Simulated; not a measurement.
# Cl4Bi2Ag2S2, r2SCAN: a self-consistent calculation at fixed positions

Program: an electronic-structure code (development build), plane waves with its own PAW datasets. The cell is strained, with displaced atoms. It was generated, and needn't be a real material.

## Input

Lengths are in Å, energies in eV and positions fractional. Keys for the starting density, mixing and convergence are left out.

```yaml
crystal:
  lattice:
    - [3.901321, -0.000264, 0.021552]
    - [1.951117, -6.785959, 0.01762]
    - [-0.047891, 0.008809, -8.712966]
  atoms:
    - { symbol: Cl, position: [0.360618, 0.333655, 0.43337] }
    - { symbol: Cl, position: [0.750958, 0.671339, 0.928916] }
    - { symbol: Cl, position: [0.59791, 0.725586, 0.569346] }
    - { symbol: Cl, position: [0.277433, 0.352828, 0.08228] }
    - { symbol: Bi, position: [0.332758, 0.414659, 0.757487] }
    - { symbol: Bi, position: [0.678429, 0.568674, 0.284065] }
    - { symbol: Ag, position: [0.018692, 0.985042, 0.477237] }
    - { symbol: Ag, position: [0.980309, 0.001153, 0.987398] }
    - { symbol: S, position: [0.933019, 0.133162, 0.722854] }
    - { symbol: S, position: [0.037679, 0.831636, 0.2635] }
kpoints:
  mp_grid: { grid: [5, 3, 2], shift: [0.5, 0.5, 0.5] }
magnetization:
  spin_polarized: false
scf:
  occupations: { method: cold, width: 0.1394 }
  lower_state_search: "off"
hamiltonian:
  pseudopotentials: { kind: paw }
  xc: r2scan
basis:
  ecutwfc: 500
```

## Result

- Free energy: -46181.6183 eV per cell, -4618.1618 eV per atom (its zero depends on the PAW datasets)
- Energy extrapolated to zero smearing: -46181.6183 eV per cell
- Valence electrons: 108
- k-points at the start of the run: 15
- Spin: not polarised

Electrons near each atom are the smooth valence density's integral over a sphere (radii in Å: Cl 1.28, Bi 1.40, Ag 1.40, S 1.32). The spheres may overlap, only waves up to 11 Å⁻¹ are summed, and the values aren't ionic charges.

| Atom | Electrons |
|---|---|
| Cl 1 | 6.25 |
| Cl 2 | 6.22 |
| Cl 3 | 6.25 |
| Cl 4 | 6.22 |
| Bi 5 | 12.52 |
| Bi 6 | 12.62 |
| Ag 7 | 18.33 |
| Ag 8 | 17.90 |
| S 9 | 5.39 |
| S 10 | 5.59 |

Long-wave Fourier components of the smooth valence density, as its integral over the cell times exp(-iG·r), in electrons:

| h k l | d, Å | Re | Im |
|---|---|---|---|
| 0 0 1 | 8.713 | -3.76 | -1.23 |
| 0 1 0 | 6.786 | 7.42 | 2.31 |
| 0 1 -1 | 5.359 | -10.5 | -4.16 |
| 0 1 1 | 5.348 | 8.88 | -1.34 |
| 0 0 2 | 4.356 | 14.5 | 11.0 |
| 1 1 0 | 3.749 | 23.8 | 3.91 |
| 1 0 0 | 3.749 | 19.2 | 0.27 |
| 0 1 -2 | 3.669 | 37.8 | 1.64 |
| 0 1 2 | 3.663 | 32.0 | 3.81 |
| 1 1 -1 | 3.458 | 4.97 | 5.79 |
| 1 0 -1 | 3.457 | -2.02 | 3.75 |
| 1 0 1 | 3.431 | 11.7 | 0.30 |
| 1 1 1 | 3.430 | -12.0 | 3.99 |
| 0 2 0 | 3.393 | 25.7 | 5.72 |

This state isn't known to be the ground state.
